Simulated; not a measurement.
# Pt2Tl4O6Mg2Si2, a composed functional: a self-consistent calculation at fixed positions

Program: an electronic-structure code (development build), plane waves with its own PAW datasets. The cell is a stack of two films. It was generated, and needn't be a real material.

## Input

Lengths are in Å, energies in eV and positions fractional. Keys for the starting density, mixing and convergence are left out.

```yaml
crystal:
  lattice:
    - [5.165026, 0.016532, 0.025896]
    - [-1.948467, -5.102731, 0.056131]
    - [0.044801, -0.116809, 8.916206]
  atoms:
    - { symbol: Pt, position: [0.429586, 0.921229, 0.458954] }
    - { symbol: Pt, position: [0.202484, 0.030976, 0.152606] }
    - { symbol: Tl, position: [0.879273, 0.73841, 0.381408] }
    - { symbol: Tl, position: [0.238453, 0.35351, 0.47742] }
    - { symbol: Tl, position: [0.726667, 0.206623, 0.180258] }
    - { symbol: Tl, position: [0.365986, 0.64429, 0.096088] }
    - { symbol: O, position: [0.42373, 0.248871, 0.694188] }
    - { symbol: O, position: [0.258602, 0.080133, 0.926489] }
    - { symbol: O, position: [0.935012, 0.195154, 0.765955] }
    - { symbol: O, position: [0.34615, 0.802921, 0.724974] }
    - { symbol: O, position: [0.860015, 0.671954, 0.86303] }
    - { symbol: O, position: [0.864573, 0.819592, 0.626199] }
    - { symbol: Mg, position: [0.343639, 0.507219, 0.843672] }
    - { symbol: Mg, position: [0.720095, 0.228984, 0.926577] }
    - { symbol: Si, position: [0.095532, 0.961355, 0.749207] }
    - { symbol: Si, position: [0.65889, 0.06393, 0.651461] }
kpoints:
  mp_grid: { grid: [4, 4, 2], shift: [0.5, 0.0, 0.0] }
magnetization:
  spin_polarized: false
scf:
  occupations: { method: fermi_dirac }
  lower_state_search: "off"
hamiltonian:
  pseudopotentials: { kind: paw }
  xc: { exchange: { rpbe: 0.46, pbe: 0.54 }, correlation: vwn5 }
basis:
  ecutwfc: 420
```

## Result

- Free energy: -80066.6993 eV per cell, -5004.1687 eV per atom (its zero depends on the PAW datasets)
- Energy extrapolated to zero smearing: -80066.6457 eV per cell
- Valence electrons: 152
- k-points at the start of the run: 16
- Spin: not polarised

Electrons near each atom are the smooth valence density's integral over a sphere (radii in Å: Pt 1.40, Tl 1.40, O 0.95, Mg 1.40, Si 1.40). The spheres may overlap, only waves up to 11 Å⁻¹ are summed, and the values aren't ionic charges.

| Atom | Electrons |
|---|---|
| Pt 1 | 17.28 |
| Pt 2 | 17.20 |
| Tl 3 | 11.43 |
| Tl 4 | 11.37 |
| Tl 5 | 11.59 |
| Tl 6 | 11.46 |
| O 7 | 5.85 |
| O 8 | 5.82 |
| O 9 | 6.00 |
| O 10 | 5.89 |
| O 11 | 5.66 |
| O 12 | 5.91 |
| Mg 13 | 9.52 |
| Mg 14 | 9.68 |
| Si 15 | 6.40 |
| Si 16 | 5.42 |

Long-wave Fourier components of the smooth valence density, as its integral over the cell times exp(-iG·r), in electrons:

| h k l | d, Å | Re | Im |
|---|---|---|---|
| 0 0 1 | 8.914 | 1.94 | 0.81 |
| 0 1 0 | 5.095 | 22.8 | -2.08 |
| 1 0 0 | 4.819 | -10.9 | -20.9 |
| 0 1 1 | 4.474 | -2.41 | -23.8 |
| 0 0 2 | 4.457 | 1.87 | 2.04 |
| 0 1 -1 | 4.375 | -8.74 | -3.92 |
| 1 -1 0 | 4.374 | -3.26 | -5.56 |
| 1 0 1 | 4.272 | -0.09 | -1.32 |
| 1 0 -1 | 4.206 | 4.56 | 1.48 |
| 1 -1 -1 | 3.935 | 4.50 | -7.56 |
| 1 -1 1 | 3.918 | -10.7 | 2.79 |
| 0 1 2 | 3.399 | -5.67 | -9.04 |
| 0 1 -2 | 3.312 | 3.99 | 17.3 |
| 1 0 2 | 3.303 | -19.0 | -4.42 |

This state isn't known to be the ground state.
